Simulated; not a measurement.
# WCAs2H4, PBE +U: a self-consistent calculation at fixed positions

Program: an electronic-structure code (development build), plane waves with its own PAW datasets. The cell is a stack of two films. It was generated, and needn't be a real material.

## Input

Lengths are in Å, energies in eV and positions fractional. Keys for the starting density, mixing and convergence are left out.

```yaml
crystal:
  lattice:
    - [5.502651, -0.012104, 0.072745]
    - [-0.006649, 3.085312, 0.083259]
    - [0.06705, 0.139714, 5.089275]
  atoms:
    - { symbol: W, position: [0.04475, 0.159622, 0.089677], spin: 1.0 }
    - { symbol: C, position: [0.70361, 0.675222, 0.11313] }
    - { symbol: As, position: [0.171516, 0.746878, 0.756417] }
    - { symbol: As, position: [0.631637, 0.315091, 0.835856] }
    - { symbol: H, position: [0.699839, 0.265899, 0.315195] }
    - { symbol: H, position: [0.849426, 0.751129, 0.65658] }
    - { symbol: H, position: [0.488154, 0.728784, 0.523973] }
    - { symbol: H, position: [0.04857, 0.276783, 0.441925] }
kpoints:
  mp_grid: { grid: [3, 6, 4], shift: [0.0, 0.0, 0.5] }
magnetization:
  spin_polarized: true
scf:
  occupations: { method: fermi_dirac }
hamiltonian:
  pseudopotentials: { kind: paw }
  xc: pbe
  hubbard:
    sites: [{ species: W, l: d, u_eff: 3.42 }]
    projectors: all-electron-ortho-atomic
basis:
  ecutwfc: 420
```

## Result

- Free energy: -20398.3813 eV per cell, -2549.7977 eV per atom (its zero depends on the PAW datasets)
- Energy extrapolated to zero smearing: -20398.3463 eV per cell
- Valence electrons: 52
- k-points at the start of the run: 36
- Spin: collinear
- Total spin moment of the cell: about 1.4 μB

Electrons near each atom are the smooth valence density's integral over a sphere (radii in Å: W 1.40, C 1.06, As 1.40, H 0.66). The spheres may overlap, only waves up to 11 Å⁻¹ are summed, and the values aren't ionic charges. The spin moments are the program's own, from other spheres that don't overlap.

| Atom | Electrons | Spin moment, μB |
|---|---|---|
| W 1 | 12.58 | 0.54 |
| C 2 | 3.65 | -0.01 |
| As 3 | 14.42 | -0.03 |
| As 4 | 14.29 | -0.01 |
| H 5 | 0.53 | -0.01 |
| H 6 | 0.59 | 0.03 |
| H 7 | 0.50 | -0.01 |
| H 8 | 0.65 | -0.01 |

Eigenvalues of the Hubbard occupation matrices (spin up; spin down):

- W 1 5d: 0.50 0.58 0.61 0.72 0.80; 0.17 0.26 0.33 0.44 0.49

Long-wave Fourier components of the smooth valence density, as its integral over the cell times exp(-iG·r), in electrons:

| h k l | d, Å | Re | Im |
|---|---|---|---|
| 1 0 0 | 5.501 | 7.51 | -0.60 |
| 0 0 1 | 5.082 | 16.3 | 15.5 |
| 1 0 1 | 3.784 | 6.32 | -1.64 |
| 1 0 -1 | 3.684 | -0.48 | 8.45 |
| 0 1 0 | 3.082 | -1.57 | -3.37 |
| 2 0 0 | 2.751 | -1.58 | -22.0 |
| 0 1 1 | 2.701 | -4.35 | -11.7 |
| 1 -1 0 | 2.695 | -5.12 | -8.19 |
| 1 1 0 | 2.683 | 17.0 | -0.61 |
| 0 1 -1 | 2.574 | 5.14 | -2.66 |
| 0 0 2 | 2.541 | -9.78 | 1.70 |
| 2 0 1 | 2.446 | 13.3 | -14.8 |
| 1 1 1 | 2.434 | -5.47 | 10.7 |
| 1 -1 -1 | 2.416 | -10.1 | 11.0 |

This state isn't known to be the ground state.
